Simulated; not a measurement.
# Na4C4, r2SCAN: a self-consistent calculation at fixed positions

Program: an electronic-structure code (development build), plane waves with its own PAW datasets. The cell is strained, with displaced atoms. It was generated, and needn't be a real material.

## Input

Lengths are in Å, energies in eV and positions fractional. Keys for the starting density, mixing and convergence are left out.

```yaml
crystal:
  lattice:
    - [2.138586, 3.290746, 2.759929]
    - [6.392265, -3.281, -2.75324]
    - [2.134285, 3.259791, -2.719798]
  atoms:
    - { symbol: Na, position: [0.624869, 0.375485, 0.231134] }
    - { symbol: Na, position: [0.124543, 0.877764, 0.247009] }
    - { symbol: Na, position: [0.880768, 0.12051, 0.762776] }
    - { symbol: Na, position: [0.382326, 0.623326, 0.754677] }
    - { symbol: C, position: [0.384462, 0.002457, 0.60673] }
    - { symbol: C, position: [0.885029, 0.498058, 0.618657] }
    - { symbol: C, position: [0.609693, 0.002641, 0.374821] }
    - { symbol: C, position: [0.114793, 0.501745, 0.384061] }
kpoints:
  mp_grid: { grid: [4, 3, 4], shift: [0.0, 0.0, 0.5] }
magnetization:
  spin_polarized: false
scf:
  occupations: { method: fermi_dirac }
  lower_state_search: "off"
hamiltonian:
  pseudopotentials: { kind: paw }
  xc: r2scan
basis:
  ecutwfc: 500
```

## Result

- Free energy: -6960.1059 eV per cell, -870.0132 eV per atom (its zero depends on the PAW datasets)
- Energy extrapolated to zero smearing: -6960.1059 eV per cell
- Valence electrons: 52
- k-points at the start of the run: 24
- Spin: not polarised

Electrons near each atom are the smooth valence density's integral over a sphere (radii in Å: Na 1.40, C 1.06). The spheres may overlap, only waves up to 11 Å⁻¹ are summed, and the values aren't ionic charges.

| Atom | Electrons |
|---|---|
| Na 1 | 8.26 |
| Na 2 | 8.25 |
| Na 3 | 8.26 |
| Na 4 | 8.25 |
| C 5 | 4.19 |
| C 6 | 4.17 |
| C 7 | 4.20 |
| C 8 | 4.16 |

Long-wave Fourier components of the smooth valence density, as the integral over the cell of the density times exp(-iG·r), in electrons:

| h k l | d, Å | Re | Im |
|---|---|---|---|
| 0 1 0 | 7.140 | 0.18 | -0.11 |
| 1 0 0 | 4.366 | -0.11 | -0.02 |
| 0 1 1 | 4.335 | -0.38 | -1.06 |
| 1 -1 0 | 4.225 | -8.44 | -0.19 |
| 0 0 1 | 4.178 | -7.39 | -0.20 |
| 1 0 1 | 3.888 | -0.32 | 1.18 |
| 1 1 1 | 3.577 | 13.5 | 0.32 |
| 0 2 0 | 3.570 | 12.3 | -0.17 |
| 1 1 0 | 3.368 | 20.0 | -0.43 |
| 0 2 1 | 3.363 | 19.9 | 0.37 |
| 1 -1 1 | 3.273 | -16.8 | 0.92 |
| 1 -2 0 | 3.181 | 0.31 | -0.22 |
| 0 1 -1 | 3.153 | -0.16 | -0.37 |
| 1 2 1 | 2.780 | -0.52 | -0.40 |

This state isn't known to be the ground state.
